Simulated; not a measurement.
# Cr2Nb2O8, PBE +U: a self-consistent calculation at fixed positions

Program: an electronic-structure code (development build), plane waves with its own PAW datasets. The cell is a known structure type with other elements put in, at an estimated volume. It was generated, and needn't be a real material.

## Input

Lengths are in Å, energies in eV and positions fractional. Keys for the starting density, mixing and convergence are left out.

```yaml
crystal:
  lattice:
    - [5.07342301, 0.0, 0.0]
    - [0.0, 5.69845465, 0.0]
    - [-0.00493945, 0.0, 4.71263342]
  atoms:
    - { symbol: Cr, position: [0.25, 0.6687, 0.5], spin: 3.0 }
    - { symbol: Cr, position: [0.75, 0.3313, 0.5], spin: -3.0 }
    - { symbol: Nb, position: [0.25, 0.1824, 0.0], spin: 1.0 }
    - { symbol: Nb, position: [0.75, 0.8176, 0.0], spin: -1.0 }
    - { symbol: O, position: [0.919, 0.116, 0.767] }
    - { symbol: O, position: [0.581, 0.116, 0.233] }
    - { symbol: O, position: [0.081, 0.884, 0.233] }
    - { symbol: O, position: [0.419, 0.884, 0.767] }
    - { symbol: O, position: [0.418, 0.384, 0.738] }
    - { symbol: O, position: [0.082, 0.384, 0.262] }
    - { symbol: O, position: [0.582, 0.616, 0.262] }
    - { symbol: O, position: [0.918, 0.616, 0.738] }
kpoints:
  mp_grid: { grid: [4, 3, 4], shift: [0.0, 0.0, 0.0] }
magnetization:
  spin_polarized: true
scf:
  occupations: { method: fermi_dirac }
hamiltonian:
  pseudopotentials: { kind: paw }
  xc: pbe
  hubbard:
    projectors: atomic
    sites:
      - { species: Cr, l: d, u: 2.06, j: 0.96 }
      - { species: Nb, l: d, u: 1.77, j: 0.78 }
basis:
  ecutwfc: 420
```

## Result

- Free energy: -20404.1122 eV per cell, -1700.3427 eV per atom (its zero depends on the PAW datasets)
- Energy extrapolated to zero smearing: -20404.1120 eV per cell
- Valence electrons: 102
- k-points at the start of the run: 20
- Spin: collinear
- Total spin moment of the cell: about 0.0 μB

Electrons near each atom are the smooth valence density's integral over a sphere (radii in Å: Cr 1.40, Nb 1.40, O 0.95). The spheres may overlap, only waves up to 11 Å⁻¹ are summed, and the values aren't ionic charges. The spin moments are the program's own, from other spheres that don't overlap.

| Atom | Electrons | Spin moment, μB |
|---|---|---|
| Cr 1 | 13.61 | 2.31 |
| Cr 2 | 13.61 | -2.31 |
| Nb 3 | 11.87 | -0.02 |
| Nb 4 | 11.87 | 0.02 |
| O 5 | 5.73 | -0.01 |
| O 6 | 5.73 | -0.01 |
| O 7 | 5.73 | 0.01 |
| O 8 | 5.73 | 0.01 |
| O 9 | 5.74 | 0.00 |
| O 10 | 5.74 | 0.00 |
| O 11 | 5.74 | 0.00 |
| O 12 | 5.74 | 0.00 |

Long-wave Fourier components of the smooth valence density, as the integral over the cell of the density times exp(-iG·r), in electrons:

| h k l | d, Å | Re | Im |
|---|---|---|---|
| 0 1 0 | 5.699 | -3.25 | 0.00 |
| 0 0 1 | 4.713 | -3.39 | 0.00 |
| 1 1 0 | 3.789 | 3.36 | 0.00 |
| 1 -1 0 | 3.789 | -3.36 | 0.00 |
| 0 1 1 | 3.632 | 19.1 | 0.00 |
| 0 1 -1 | 3.632 | 19.1 | 0.00 |
| 1 1 -1 | 2.954 | -26.7 | 0.00 |
| 1 -1 -1 | 2.954 | 26.7 | 0.00 |
| 1 1 1 | 2.952 | -26.6 | 0.00 |
| 1 -1 1 | 2.952 | 26.6 | 0.00 |
| 0 2 0 | 2.849 | -13.8 | 0.00 |
| 2 0 0 | 2.537 | -10.9 | 0.00 |
| 1 2 0 | 2.484 | -6.66 | 0.00 |
| 1 -2 0 | 2.484 | 6.66 | 0.00 |

This state isn't known to be the ground state.
